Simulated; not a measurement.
# CeMo6S8, r2SCAN: a self-consistent calculation at fixed positions

Program: an electronic-structure code (development build), plane waves with its own PAW datasets. The cell is a known structure type with other elements put in, at an estimated volume. It was generated, and needn't be a real material.

## Input

Lengths are in Å, energies in eV and positions fractional. Keys for the starting density, mixing and convergence are left out.

```yaml
crystal:
  lattice:
    - [6.457277, 0.0, 0.0]
    - [0.134216, 6.455884, 0.0]
    - [0.134216, 0.131451, 6.454541]
  atoms:
    - { symbol: Ce, position: [0.0, 0.0, 0.0] }
    - { symbol: Mo, position: [0.2284, 0.56297, 0.41866] }
    - { symbol: Mo, position: [0.41866, 0.2284, 0.56297] }
    - { symbol: Mo, position: [0.56297, 0.41866, 0.2284] }
    - { symbol: Mo, position: [0.7716, 0.43703, 0.58134] }
    - { symbol: Mo, position: [0.58134, 0.7716, 0.43703] }
    - { symbol: Mo, position: [0.43703, 0.58134, 0.7716] }
    - { symbol: S, position: [0.12444, 0.38158, 0.74434] }
    - { symbol: S, position: [0.74434, 0.12444, 0.38158] }
    - { symbol: S, position: [0.38158, 0.74434, 0.12444] }
    - { symbol: S, position: [0.87556, 0.61842, 0.25566] }
    - { symbol: S, position: [0.25566, 0.87556, 0.61842] }
    - { symbol: S, position: [0.61842, 0.25566, 0.87556] }
    - { symbol: S, position: [0.2449, 0.2449, 0.2449] }
    - { symbol: S, position: [0.7551, 0.7551, 0.7551] }
kpoints:
  mp_grid: { grid: [3, 3, 3], shift: [0.5, 0.5, 0.5] }
magnetization:
  spin_polarized: false
scf:
  occupations: { method: gaussian, width: 0.0356 }
  lower_state_search: standard
hamiltonian:
  pseudopotentials: { kind: paw }
  xc: r2scan
basis:
  ecutwfc: 500
```

## Result

- Free energy: -43657.7753 eV per cell, -2910.5184 eV per atom (its zero depends on the PAW datasets)
- Energy extrapolated to zero smearing: -43657.7753 eV per cell
- Valence electrons: 144
- k-points at the start of the run: 6
- Spin: not polarised

Electrons near each atom are the smooth valence density's integral over a sphere (radii in Å: Ce 1.40, Mo 1.40, S 1.32). The spheres may overlap, only waves up to 11 Å⁻¹ are summed, and the values aren't ionic charges.

| Atom | Electrons |
|---|---|
| Ce 1 | 9.18 |
| Mo 2 | 13.12 |
| Mo 3 | 13.12 |
| Mo 4 | 13.12 |
| Mo 5 | 13.12 |
| Mo 6 | 13.12 |
| Mo 7 | 13.12 |
| S 8 | 5.62 |
| S 9 | 5.62 |
| S 10 | 5.62 |
| S 11 | 5.62 |
| S 12 | 5.62 |
| S 13 | 5.62 |
| S 14 | 5.70 |
| S 15 | 5.70 |

Long-wave Fourier components of the smooth valence density, as its integral over the cell times exp(-iG·r), in electrons:

| h k l | d, Å | Re | Im |
|---|---|---|---|
| 0 1 0 | 6.455 | -31.3 | 0.00 |
| 0 0 1 | 6.455 | -31.3 | 0.00 |
| 1 0 0 | 6.455 | -31.3 | 0.00 |
| 1 1 0 | 4.611 | 16.2 | 0.00 |
| 0 1 1 | 4.611 | 16.2 | 0.00 |
| 1 0 1 | 4.611 | 16.2 | 0.00 |
| 0 1 -1 | 4.518 | 14.2 | 0.00 |
| 1 -1 0 | 4.518 | 14.2 | 0.00 |
| 1 0 -1 | 4.518 | 14.2 | 0.00 |
| 1 1 1 | 3.805 | 19.2 | 0.00 |
| 1 1 -1 | 3.701 | 9.91 | 0.00 |
| 1 -1 1 | 3.701 | 9.91 | 0.00 |
| 1 -1 -1 | 3.701 | 9.91 | 0.00 |
| 0 2 0 | 3.227 | -1.85 | 0.00 |

This state isn't known to be the ground state.
